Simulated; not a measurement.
# Na4Cd16As12, r2SCAN: a self-consistent calculation at fixed positions

Program: an electronic-structure code (development build), plane waves with its own PAW datasets. The cell is a crystal's, with a point defect. It was generated, and needn't be a real material.

## Input

Lengths are in Å, energies in eV and positions fractional. Keys for the starting density, mixing and convergence are left out.

```yaml
crystal:
  lattice:
    - [7.075812, 4.025858, 0.025009]
    - [-4.458432, 7.603501, -0.071852]
    - [2.438645, 1.279183, 11.959854]
  atoms:
    - { symbol: Na, position: [0.014355, 0.233136, 0.520704] }
    - { symbol: Na, position: [0.966582, 0.733195, 0.505083] }
    - { symbol: Na, position: [0.494922, 0.489503, 0.467026] }
    - { symbol: Na, position: [0.497999, 0.006686, 0.461866] }
    - { symbol: Cd, position: [0.406519, 0.744109, 0.294914] }
    - { symbol: As, position: [0.403048, 0.270368, 0.287881] }
    - { symbol: Cd, position: [0.91135, 0.007661, 0.283192] }
    - { symbol: Cd, position: [0.919448, 0.469121, 0.255194] }
    - { symbol: Cd, position: [0.125714, 0.502771, 0.733907] }
    - { symbol: Cd, position: [0.107096, 0.967257, 0.723786] }
    - { symbol: Cd, position: [0.592694, 0.74379, 0.741236] }
    - { symbol: Cd, position: [0.594346, 0.251102, 0.71188] }
    - { symbol: Cd, position: [0.182963, 0.280251, 0.901618] }
    - { symbol: Cd, position: [0.2112, 0.71689, 0.874435] }
    - { symbol: Cd, position: [0.68827, 0.013069, 0.911786] }
    - { symbol: Cd, position: [0.734492, 0.50864, 0.907453] }
    - { symbol: Cd, position: [0.319507, 0.499241, 0.108733] }
    - { symbol: Cd, position: [0.286974, 0.026415, 0.102166] }
    - { symbol: Cd, position: [0.802561, 0.267241, 0.123048] }
    - { symbol: Cd, position: [0.770616, 0.754723, 0.097634] }
    - { symbol: As, position: [0.278886, 0.757814, 0.682443] }
    - { symbol: As, position: [0.273827, 0.270075, 0.683123] }
    - { symbol: As, position: [0.769359, 0.981366, 0.683648] }
    - { symbol: Cd, position: [0.747169, 0.517554, 0.694137] }
    - { symbol: As, position: [0.260583, 0.529296, 0.314498] }
    - { symbol: As, position: [0.254466, 0.001878, 0.321067] }
    - { symbol: As, position: [0.709809, 0.691615, 0.329355] }
    - { symbol: As, position: [0.727035, 0.23593, 0.319531] }
    - { symbol: As, position: [0.012948, 0.011522, 0.987465] }
    - { symbol: As, position: [0.997175, 0.547641, 0.001776] }
    - { symbol: As, position: [0.526623, 0.741065, 0.009381] }
    - { symbol: As, position: [0.505056, 0.273025, 0.995096] }
kpoints:
  mp_grid: { grid: [3, 2, 2], shift: [0.0, 0.0, 0.5] }
magnetization:
  spin_polarized: false
scf:
  occupations: { method: gaussian, width: 0.0816 }
  lower_state_search: "off"
hamiltonian:
  pseudopotentials: { kind: paw }
  xc: r2scan
basis:
  ecutwfc: 500
```

## Result

- Free energy: -196618.8590 eV per cell, -6144.3393 eV per atom (its zero depends on the PAW datasets)
- Energy extrapolated to zero smearing: -196618.8484 eV per cell
- Valence electrons: 536
- k-points at the start of the run: 6
- Spin: not polarised

Electrons near each atom are the smooth valence density's integral over a sphere (radii in Å: Na 1.40, Cd 1.40, As 1.40). The spheres may overlap, only waves up to 11 Å⁻¹ are summed, and the values aren't ionic charges.

| Atom | Electrons |
|---|---|
| Na 1 | 8.12 |
| Na 2 | 8.14 |
| Na 3 | 8.22 |
| Na 4 | 8.17 |
| Cd 5 | 19.02 |
| As 6 | 13.87 |
| Cd 7 | 18.64 |
| Cd 8 | 18.74 |
| Cd 9 | 18.90 |
| Cd 10 | 18.78 |
| Cd 11 | 18.90 |
| Cd 12 | 18.71 |
| Cd 13 | 18.66 |
| Cd 14 | 18.90 |
| Cd 15 | 18.61 |
| Cd 16 | 18.77 |
| Cd 17 | 18.75 |
| Cd 18 | 18.60 |
| Cd 19 | 18.76 |
| Cd 20 | 18.75 |
| As 21 | 14.41 |
| As 22 | 14.15 |
| As 23 | 14.02 |
| Cd 24 | 18.99 |
| As 25 | 14.40 |
| As 26 | 14.06 |
| As 27 | 14.04 |
| As 28 | 14.25 |
| As 29 | 13.92 |
| As 30 | 14.12 |
| As 31 | 14.09 |
| As 32 | 13.97 |

Long-wave Fourier components of the smooth valence density, as its integral over the cell times exp(-iG·r), in electrons:

| h k l | d, Å | Re | Im |
|---|---|---|---|
| 0 0 1 | 11.950 | 72.4 | 6.59 |
| 0 1 0 | 8.813 | -24.3 | 8.52 |
| 1 0 0 | 7.928 | -8.90 | 5.15 |
| 1 0 1 | 7.429 | 11.3 | 11.5 |
| 0 1 -1 | 7.147 | 1.66 | 2.87 |
| 0 1 1 | 7.039 | -20.3 | -4.20 |
| 1 0 -1 | 6.008 | 2.78 | 0.45 |
| 0 0 2 | 5.975 | -83.5 | 7.94 |
| 1 -1 0 | 5.921 | 6.20 | 5.63 |
| 1 1 0 | 5.867 | 6.05 | -9.84 |
| 1 -1 1 | 5.732 | 10.6 | 6.00 |
| 1 1 1 | 5.629 | -28.9 | -9.28 |
| 1 0 2 | 5.397 | 6.77 | 1.57 |
| 0 1 -2 | 4.983 | 20.8 | -6.11 |

This state isn't known to be the ground state.
